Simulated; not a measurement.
# Bi2K6, r2SCAN: a self-consistent calculation at fixed positions

Program: an electronic-structure code (development build), plane waves with its own PAW datasets. The cell is strained, with displaced atoms. It was generated, and needn't be a real material.

## Input

Lengths are in Å, energies in eV and positions fractional. Keys for the starting density, mixing and convergence are left out.

```yaml
crystal:
  lattice:
    - [3.115372, 5.358057, -0.029518]
    - [-3.157113, 5.382156, 0.032408]
    - [-0.109587, 0.002953, 11.109224]
  atoms:
    - { symbol: Bi, position: [0.401382, 0.356794, 0.293615] }
    - { symbol: Bi, position: [0.555443, 0.72901, 0.743576] }
    - { symbol: K, position: [0.05645, 0.992205, 0.242555] }
    - { symbol: K, position: [0.03073, 0.980414, 0.743963] }
    - { symbol: K, position: [0.334728, 0.380152, 0.577492] }
    - { symbol: K, position: [0.674684, 0.701184, 0.056236] }
    - { symbol: K, position: [0.350596, 0.284616, 0.90376] }
    - { symbol: K, position: [0.691779, 0.612628, 0.408065] }
kpoints:
  mp_grid: { grid: [4, 4, 2], shift: [0.5, 0.5, 0.0] }
magnetization:
  spin_polarized: false
scf:
  occupations: { method: fermi_dirac }
  lower_state_search: "off"
hamiltonian:
  pseudopotentials: { kind: paw }
  xc: r2scan
basis:
  ecutwfc: 500
```

## Result

- Free energy: -34079.5949 eV per cell, -4259.9494 eV per atom (its zero depends on the PAW datasets)
- Energy extrapolated to zero smearing: -34079.5880 eV per cell
- Valence electrons: 84
- k-points at the start of the run: 16
- Spin: not polarised

Electrons near each atom are the smooth valence density's integral over a sphere (radii in Å: Bi 1.40, K 1.40). The spheres may overlap, only waves up to 11 Å⁻¹ are summed, and the values aren't ionic charges.

| Atom | Electrons |
|---|---|
| Bi 1 | 12.91 |
| Bi 2 | 12.95 |
| K 3 | 7.83 |
| K 4 | 7.90 |
| K 5 | 7.85 |
| K 6 | 7.82 |
| K 7 | 7.82 |
| K 8 | 7.85 |

Long-wave Fourier components of the smooth valence density, as the integral over the cell of the density times exp(-iG·r), in electrons:

| h k l | d, Å | Re | Im |
|---|---|---|---|
| 0 0 1 | 11.108 | -4.13 | 1.73 |
| 0 0 2 | 5.554 | -22.8 | 7.03 |
| 0 1 0 | 5.434 | -9.56 | 3.43 |
| 1 0 0 | 5.398 | -21.8 | -5.69 |
| 1 1 0 | 5.370 | -1.91 | -1.77 |
| 0 1 1 | 4.915 | -2.78 | 8.88 |
| 1 0 -1 | 4.887 | 2.12 | 5.67 |
| 0 1 -1 | 4.848 | 18.0 | -2.78 |
| 1 1 1 | 4.835 | 4.98 | -6.69 |
| 1 1 -1 | 4.834 | -14.9 | -0.41 |
| 1 0 1 | 4.823 | 1.70 | -0.42 |
| 0 1 2 | 3.918 | -4.52 | -7.45 |
| 1 0 -2 | 3.904 | -2.88 | 12.0 |
| 1 1 2 | 3.861 | -19.5 | 0.59 |

This state isn't known to be the ground state.
